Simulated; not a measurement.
# Ca10B6, r2SCAN: a self-consistent calculation at fixed positions

Program: an electronic-structure code (development build), plane waves with its own PAW datasets. The cell is a known structure type with other elements put in, at an estimated volume. It was generated, and needn't be a real material.

## Input

Lengths are in Å, energies in eV and positions fractional. Keys for the starting density, mixing and convergence are left out.

```yaml
crystal:
  lattice:
    - [0.0, 7.156407, 0.0]
    - [7.156407, 0.0, 0.0]
    - [3.578203, 3.578203, -6.939362]
  atoms:
    - { symbol: Ca, position: [0.81964, 0.31964, 0.72028] }
    - { symbol: Ca, position: [0.31964, 0.46008, 0.72028] }
    - { symbol: Ca, position: [0.46008, 0.96008, 0.72028] }
    - { symbol: Ca, position: [0.96008, 0.81964, 0.72028] }
    - { symbol: Ca, position: [0.68036, 0.53992, 0.27972] }
    - { symbol: Ca, position: [0.18036, 0.68036, 0.27972] }
    - { symbol: Ca, position: [0.03992, 0.18036, 0.27972] }
    - { symbol: Ca, position: [0.53992, 0.03992, 0.27972] }
    - { symbol: B, position: [0.88693, 0.38693, 0.0] }
    - { symbol: B, position: [0.38693, 0.11307, 0.0] }
    - { symbol: B, position: [0.11307, 0.61307, 0.0] }
    - { symbol: B, position: [0.61307, 0.88693, 0.0] }
    - { symbol: B, position: [0.25, 0.25, 0.5] }
    - { symbol: B, position: [0.75, 0.75, 0.5] }
    - { symbol: Ca, position: [0.0, 0.0, 0.0] }
    - { symbol: Ca, position: [0.5, 0.5, 0.0] }
kpoints:
  mp_grid: { grid: [3, 3, 3], shift: [0.0, 0.0, 0.0] }
magnetization:
  spin_polarized: false
scf:
  occupations: { method: fermi_dirac }
  lower_state_search: "off"
hamiltonian:
  pseudopotentials: { kind: paw }
  xc: r2scan
basis:
  ecutwfc: 500
```

## Result

- Free energy: -19150.5811 eV per cell, -1196.9113 eV per atom (its zero depends on the PAW datasets)
- Energy extrapolated to zero smearing: -19150.3675 eV per cell
- Valence electrons: 118
- k-points at the start of the run: 6
- Spin: not polarised

Electrons near each atom are the smooth valence density's integral over a sphere (radii in Å: Ca 1.40, B 1.15). The spheres may overlap, only waves up to 11 Å⁻¹ are summed, and the values aren't ionic charges.

| Atom | Electrons |
|---|---|
| Ca 1 | 8.45 |
| Ca 2 | 8.45 |
| Ca 3 | 8.45 |
| Ca 4 | 8.45 |
| Ca 5 | 8.45 |
| Ca 6 | 8.45 |
| Ca 7 | 8.45 |
| Ca 8 | 8.45 |
| B 9 | 2.39 |
| B 10 | 2.39 |
| B 11 | 2.39 |
| B 12 | 2.39 |
| B 13 | 2.26 |
| B 14 | 2.26 |
| Ca 15 | 8.52 |
| Ca 16 | 8.52 |

Long-wave Fourier components of the smooth valence density, as its integral over the cell times exp(-iG·r), in electrons:

| h k l | d, Å | Re | Im |
|---|---|---|---|
| 0 0 1 | 6.939 | 9.91 | 0.00 |
| 1 -1 0 | 5.060 | 3.66 | 0.00 |
| 1 1 1 | 5.060 | 3.66 | 0.00 |
| 1 -1 1 | 4.089 | 6.63 | 0.00 |
| 1 -1 -1 | 4.089 | 6.63 | 0.00 |
| 1 1 0 | 4.089 | 6.63 | 0.00 |
| 1 1 2 | 4.089 | 6.63 | 0.00 |
| 0 2 1 | 3.578 | -15.2 | 0.00 |
| 2 0 1 | 3.578 | -15.2 | 0.00 |
| 0 0 2 | 3.470 | -23.7 | 0.00 |
| 0 2 0 | 3.180 | 15.0 | 0.00 |
| 0 2 2 | 3.180 | 15.0 | 0.00 |
| 2 0 0 | 3.180 | 15.0 | 0.00 |
| 2 0 2 | 3.180 | 15.0 | 0.00 |

This state isn't known to be the ground state.
